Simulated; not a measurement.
# CaZrO3, a composed functional: a self-consistent calculation at fixed positions

Program: an electronic-structure code (development build), plane waves with its own PAW datasets. The cell is disordered. It was generated, and needn't be a real material.

## Input

Lengths are in Å, energies in eV and positions fractional. Keys for the starting density, mixing and convergence are left out.

```yaml
crystal:
  lattice:
    - [4.380064, -0.756629, -1.105788]
    - [-0.036559, 3.548553, -0.317324]
    - [-0.889577, 0.313512, 4.863076]
  atoms:
    - { symbol: Ca, position: [0.670381, 0.580398, 0.578615] }
    - { symbol: Zr, position: [0.373785, 0.034763, 0.913759] }
    - { symbol: O, position: [0.854141, 0.523958, 0.15367] }
    - { symbol: O, position: [0.22242, 0.052582, 0.355546] }
    - { symbol: O, position: [0.865419, 0.111625, 0.369165] }
kpoints:
  mp_grid: { grid: [5, 5, 4], shift: [0.0, 0.5, 0.5] }
magnetization:
  spin_polarized: false
scf:
  occupations: { method: gaussian, width: 0.1377 }
  lower_state_search: "off"
hamiltonian:
  pseudopotentials: { kind: paw }
  xc: { exchange: r2scan, correlation: pbesol }
basis:
  ecutwfc: 500
```

## Result

- Free energy: -7730.8635 eV per cell, -1546.1727 eV per atom (its zero depends on the PAW datasets)
- Energy extrapolated to zero smearing: -7730.8496 eV per cell
- Valence electrons: 40
- k-points at the start of the run: 50
- Spin: not polarised

Electrons near each atom are the smooth valence density's integral over a sphere (radii in Å: Ca 1.40, Zr 1.40, O 0.95). The spheres may overlap, only waves up to 11 Å⁻¹ are summed, and the values aren't ionic charges.

| Atom | Electrons |
|---|---|
| Ca 1 | 8.59 |
| Zr 2 | 9.76 |
| O 3 | 5.47 |
| O 4 | 5.52 |
| O 5 | 5.55 |

Long-wave Fourier components of the smooth valence density, as the integral over the cell of the density times exp(-iG·r), in electrons:

| h k l | d, Å | Re | Im |
|---|---|---|---|
| 0 0 1 | 4.476 | -3.14 | -4.68 |
| 1 0 0 | 4.092 | -1.47 | 3.47 |
| 1 0 -1 | 3.986 | -4.87 | 2.94 |
| 0 1 0 | 3.505 | 4.38 | -2.35 |
| 1 -1 0 | 2.933 | 1.75 | -11.1 |
| 0 1 -1 | 2.899 | 4.77 | 1.38 |
| 1 -1 -1 | 2.755 | -9.32 | -4.72 |
| 0 1 1 | 2.639 | -1.71 | -1.73 |
| 1 0 1 | 2.529 | -0.20 | -11.6 |
| 1 1 -1 | 2.524 | -5.97 | 4.36 |
| 1 0 -2 | 2.455 | -13.8 | 0.66 |
| 1 1 0 | 2.454 | -3.53 | -12.8 |
| 2 0 -1 | 2.262 | -0.03 | 4.17 |
| 0 0 2 | 2.238 | 2.15 | 3.56 |

This state isn't known to be the ground state.
